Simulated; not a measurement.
# Br6Ir2, HSE06: a self-consistent calculation at fixed positions

Program: an electronic-structure code (development build), plane waves with its own PAW datasets. The cell is strained, with displaced atoms. It was generated, and needn't be a real material.

## Input

Lengths are in Å, energies in eV and positions fractional. Keys for the starting density, mixing and convergence are left out.

```yaml
crystal:
  lattice:
    - [6.425393, 0.067338, -0.0399]
    - [3.154016, -5.564114, 0.031149]
    - [2.111182, 0.077622, -5.871232]
  atoms:
    - { symbol: Br, position: [0.430914, 0.664731, 0.205003] }
    - { symbol: Br, position: [0.90405, 0.672521, 0.765489] }
    - { symbol: Br, position: [0.565819, 0.340168, 0.776028] }
    - { symbol: Br, position: [0.04903, 0.353231, 0.245984] }
    - { symbol: Ir, position: [0.14398, 0.669521, 0.038157] }
    - { symbol: Ir, position: [0.840392, 0.316148, 0.993271] }
    - { symbol: Br, position: [0.209869, 0.018152, 0.805057] }
    - { symbol: Br, position: [0.778317, 0.012293, 0.215784] }
kpoints:
  mp_grid: { grid: [2, 2, 2], shift: [0, 0, 0] }
magnetization:
  spin_polarized: false
scf:
  occupations: { method: fermi_dirac }
hamiltonian:
  pseudopotentials: { kind: paw }
  xc: hse06
basis:
  ecutwfc: 420
```

## Result

The hybrid ran on the mesh above. Its free energy and density were then corrected to a 4×3×3 mesh, by adding the change that a PBE run showed between the two meshes.

- Free energy: -40586.1183 eV per cell, -5073.2648 eV per atom (its zero depends on the PAW datasets)
- Valence electrons: 76
- k-points at the start of the run: 8
- Spin: not polarised

Electrons near each atom are the smooth valence density's integral over a sphere (radii in Å: Br 1.40, Ir 1.40). The spheres may overlap, only waves up to 11 Å⁻¹ are summed, and the values aren't ionic charges.

| Atom | Electrons |
|---|---|
| Br 1 | 6.23 |
| Br 2 | 6.08 |
| Br 3 | 6.12 |
| Br 4 | 6.19 |
| Ir 5 | 16.01 |
| Ir 6 | 16.23 |
| Br 7 | 6.36 |
| Br 8 | 6.39 |

Long-wave Fourier components of the smooth valence density, as the integral over the cell of the density times exp(-iG·r), in electrons:

| h k l | d, Å | Re | Im |
|---|---|---|---|
| 0 0 1 | 5.857 | 34.8 | -2.84 |
| 0 1 0 | 5.596 | -13.4 | -1.01 |
| 1 0 0 | 5.340 | 18.2 | 2.15 |
| 1 1 0 | 5.281 | 15.0 | 0.50 |
| 1 0 1 | 4.758 | 12.3 | -1.66 |
| 1 1 1 | 4.657 | 16.1 | -1.64 |
| 0 1 -1 | 4.084 | -12.8 | -1.83 |
| 0 1 1 | 4.009 | -6.45 | 1.11 |
| 1 1 -1 | 3.452 | 9.55 | 1.43 |
| 1 0 -1 | 3.445 | 13.8 | 2.21 |
| 1 -1 0 | 3.192 | -19.3 | -0.08 |
| 2 1 1 | 3.160 | 20.4 | 0.64 |
| 1 2 0 | 3.154 | -19.2 | -3.04 |
| 1 -1 1 | 3.070 | -2.78 | 3.96 |

This state isn't known to be the ground state.
